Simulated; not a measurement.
# Li3PrBi2, PBE +U: a self-consistent calculation at fixed positions

Program: an electronic-structure code (development build), plane waves with its own PAW datasets. The cell is strained, with displaced atoms. It was generated, and needn't be a real material.

## Input

Lengths are in Å, energies in eV and positions fractional. Keys for the starting density, mixing and convergence are left out.

```yaml
crystal:
  lattice:
    - [2.299083, 4.109999, 0.031148]
    - [-2.296951, 4.108768, -0.052344]
    - [0.133006, -0.019495, 7.594492]
  atoms:
    - { symbol: Li, position: [0.319316, 0.328015, 0.639252] }
    - { symbol: Li, position: [0.721739, 0.65224, 0.368154] }
    - { symbol: Li, position: [0.999048, 0.018147, 0.491645] }
    - { symbol: Pr, position: [0.012441, 0.97658, 0.000854], spin: 2.0 }
    - { symbol: Bi, position: [0.367888, 0.289218, 0.249293] }
    - { symbol: Bi, position: [0.65162, 0.643443, 0.74151] }
kpoints:
  mp_grid: { grid: [5, 5, 3], shift: [0.0, 0.5, 0.0] }
magnetization:
  spin_polarized: true
scf:
  occupations: { method: fermi_dirac, width: 0.0529 }
hamiltonian:
  pseudopotentials: { kind: paw }
  xc: pbe
  hubbard:
    sites: [{ species: Pr, l: f, u_eff: 6.97 }]
    projectors: all-electron-ortho-atomic
basis:
  ecutwfc: 420
```

## Result

- Free energy: -32344.9705 eV per cell, -5390.8284 eV per atom (its zero depends on the PAW datasets)
- Energy extrapolated to zero smearing: -32344.9687 eV per cell
- Valence electrons: 52
- k-points at the start of the run: 38
- Spin: collinear
- Total spin moment of the cell: about 2.0 μB

Electrons near each atom are the smooth valence density's integral over a sphere (radii in Å: Li 1.40, Pr 1.40, Bi 1.40). The spheres may overlap, only waves up to 11 Å⁻¹ are summed, and the values aren't ionic charges. The spin moments are the program's own, from other spheres that don't overlap.

| Atom | Electrons | Spin moment, μB |
|---|---|---|
| Li 1 | 2.74 | -0.01 |
| Li 2 | 2.77 | -0.01 |
| Li 3 | 2.52 | 0.00 |
| Pr 4 | 10.29 | 2.01 |
| Bi 5 | 13.03 | -0.01 |
| Bi 6 | 13.03 | -0.01 |

Eigenvalues of the Hubbard occupation matrices (spin up; spin down):

- Pr 4 4f: 0.00 0.00 0.01 0.01 0.01 0.99 0.99; 0.00 0.00 0.00 0.00 0.01 0.01 0.01

Long-wave Fourier components of the smooth valence density, as its integral over the cell times exp(-iG·r), in electrons:

| h k l | d, Å | Re | Im |
|---|---|---|---|
| 0 0 1 | 7.591 | 4.19 | -0.13 |
| 1 1 0 | 4.109 | -1.59 | -0.83 |
| 1 0 0 | 4.011 | -4.43 | 0.38 |
| 0 1 0 | 4.009 | -1.46 | -1.18 |
| 0 0 2 | 3.795 | -11.0 | -0.98 |
| 1 1 -1 | 3.622 | -7.93 | -1.40 |
| 1 1 1 | 3.606 | 21.5 | 3.72 |
| 0 1 -1 | 3.595 | 20.5 | 4.42 |
| 1 0 1 | 3.589 | -5.85 | -0.80 |
| 1 0 -1 | 3.505 | 17.2 | -1.49 |
| 0 1 1 | 3.497 | -7.25 | -2.67 |
| 0 1 -2 | 2.804 | 15.6 | 1.63 |
| 1 0 2 | 2.797 | 13.2 | 0.29 |
| 1 1 -2 | 2.795 | 11.0 | 0.68 |

This state isn't known to be the ground state. An open f shell has many self-consistent states, and a run often ends in a higher one.
